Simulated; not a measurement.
# PdHgCl5Cs2Br, a composed functional: a self-consistent calculation at fixed positions

Program: an electronic-structure code (development build), plane waves with its own PAW datasets. The cell is a crystal's, with a point defect. It was generated, and needn't be a real material.

## Input

Lengths are in Å, energies in eV and positions fractional. Keys for the starting density, mixing and convergence are left out.

```yaml
crystal:
  lattice:
    - [0.016144, 7.510258, 0.009445]
    - [7.540443, 0.016144, 0.023606]
    - [3.761024, 3.756291, -5.455162]
  atoms:
    - { symbol: Pd, position: [0.992537, 0.004262, 0.990462] }
    - { symbol: Hg, position: [0.501257, 0.4958, 0.992236] }
    - { symbol: Cl, position: [0.291507, 0.290617, 0.425932] }
    - { symbol: Cl, position: [0.719726, 0.713581, 0.565863] }
    - { symbol: Cs, position: [0.752972, 0.241213, 0.507139] }
    - { symbol: Cs, position: [0.259228, 0.746738, 0.500704] }
    - { symbol: Cl, position: [0.226081, 0.216368, 0.008736] }
    - { symbol: Br, position: [0.208364, 0.772336, 0.007409] }
    - { symbol: Cl, position: [0.775322, 0.780159, 0.99744] }
    - { symbol: Cl, position: [0.782993, 0.211947, 0.008721] }
kpoints:
  mp_grid: { grid: [3, 3, 4], shift: [0.5, 0.5, 0.5] }
magnetization:
  spin_polarized: false
scf:
  occupations: { method: fermi_dirac }
  lower_state_search: "off"
hamiltonian:
  pseudopotentials: { kind: paw }
  xc: { exchange: r2scan, correlation: pbesol }
basis:
  ecutwfc: 500
```

## Result

- Free energy: -40473.6836 eV per cell, -4047.3684 eV per atom (its zero depends on the PAW datasets)
- Energy extrapolated to zero smearing: -40473.6834 eV per cell
- Valence electrons: 98
- k-points at the start of the run: 18
- Spin: not polarised

Electrons near each atom are the smooth valence density's integral over a sphere (radii in Å: Pd 1.40, Hg 1.40, Cl 1.28, Cs 1.40, Br 1.40). The spheres may overlap, only waves up to 11 Å⁻¹ are summed, and the values aren't ionic charges.

| Atom | Electrons |
|---|---|
| Pd 1 | 17.37 |
| Hg 2 | 18.53 |
| Cl 3 | 6.24 |
| Cl 4 | 6.26 |
| Cs 5 | 6.68 |
| Cs 6 | 6.68 |
| Cl 7 | 6.23 |
| Br 8 | 6.21 |
| Cl 9 | 6.27 |
| Cl 10 | 6.33 |

Long-wave Fourier components of the smooth valence density, as its integral over the cell times exp(-iG·r), in electrons:

| h k l | d, Å | Re | Im |
|---|---|---|---|
| 0 1 0 | 6.227 | 0.46 | -0.98 |
| 1 0 0 | 6.199 | 0.10 | 1.31 |
| 0 1 1 | 6.191 | 0.35 | -1.11 |
| 1 0 1 | 6.185 | 0.06 | 1.16 |
| 0 0 1 | 5.472 | 32.4 | 0.99 |
| 1 1 1 | 5.332 | 31.5 | 2.82 |
| 1 -1 0 | 5.310 | 32.7 | 1.42 |
| 1 1 0 | 3.831 | 28.6 | 1.53 |
| 1 -1 1 | 3.816 | 29.7 | 1.58 |
| 1 1 2 | 3.807 | 27.9 | 3.17 |
| 1 -1 -1 | 3.805 | 29.6 | -1.04 |
| 0 2 1 | 3.770 | 29.0 | 1.40 |
| 2 0 1 | 3.755 | 28.8 | 1.72 |
| 0 1 -1 | 3.292 | 7.05 | -1.38 |

This state isn't known to be the ground state.
